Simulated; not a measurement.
# SrCoO3, ωPBEh: a self-consistent calculation at fixed positions

Program: an electronic-structure code (development build), plane waves with its own PAW datasets. The cell is a known structure type with other elements put in, at an estimated volume. It was generated, and needn't be a real material.

## Input

Lengths are in Å, energies in eV and positions fractional. Keys for the starting density, mixing and convergence are left out.

```yaml
crystal:
  lattice:
    - [4.036561, 0.0, 0.0]
    - [0.0, 4.036561, 0.0]
    - [0.0, 0.0, 4.036561]
  atoms:
    - { symbol: Sr, position: [0.0, 0.0, 0.0] }
    - { symbol: Co, position: [0.5, 0.5, 0.5], spin: 3.0 }
    - { symbol: O, position: [0.0, 0.0, 0.5] }
    - { symbol: O, position: [0.5, 0.0, 0.0] }
    - { symbol: O, position: [0.0, 0.5, 0.0] }
kpoints:
  mp_grid: { grid: [5, 5, 5], shift: [0, 0, 0] }
magnetization:
  spin_polarized: true
scf:
  occupations: { method: fermi_dirac }
hamiltonian:
  pseudopotentials: { kind: paw }
  xc: wpbeh
basis:
  ecutwfc: 420
```

## Result

- Free energy: -10363.4413 eV per cell, -2072.6883 eV per atom (its zero depends on the PAW datasets)
- Energy extrapolated to zero smearing: -10363.4239 eV per cell
- Valence electrons: 45
- k-points at the start of the run: 10
- Spin: collinear
- Total spin moment of the cell: about 4.7 μB

Electrons near each atom are the smooth valence density's integral over a sphere (radii in Å: Sr 1.40, Co 1.39, O 0.95). The spheres may overlap, only waves up to 11 Å⁻¹ are summed, and the values aren't ionic charges. The spin moments are the program's own, from other spheres that don't overlap.

| Atom | Electrons | Spin moment, μB |
|---|---|---|
| Sr 1 | 9.34 | 0.25 |
| Co 2 | 15.16 | 2.81 |
| O 3 | 5.62 | 0.53 |
| O 4 | 5.62 | 0.53 |
| O 5 | 5.62 | 0.53 |

Long-wave Fourier components of the smooth valence density, as its integral over the cell times exp(-iG·r), in electrons:

| h k l | d, Å | Re | Im |
|---|---|---|---|
| 0 0 1 | 4.037 | -2.28 | 0.00 |
| 0 1 0 | 4.037 | -2.28 | 0.00 |
| 1 0 0 | 4.037 | -2.28 | 0.00 |
| 0 1 1 | 2.854 | 12.0 | 0.00 |
| 0 1 -1 | 2.854 | 12.0 | 0.00 |
| 1 0 1 | 2.854 | 12.0 | 0.00 |
| 1 0 -1 | 2.854 | 12.0 | 0.00 |
| 1 1 0 | 2.854 | 12.0 | 0.00 |
| 1 -1 0 | 2.854 | 12.0 | 0.00 |
| 1 1 1 | 2.330 | -18.4 | 0.00 |
| 1 1 -1 | 2.330 | -18.4 | 0.00 |
| 1 -1 1 | 2.330 | -18.4 | 0.00 |
| 1 -1 -1 | 2.330 | -18.4 | 0.00 |
| 0 0 2 | 2.018 | 21.3 | 0.00 |

This state isn't known to be the ground state. A hybrid can settle in a wrong state on a partly filled d or f shell, so these values are doubtful.
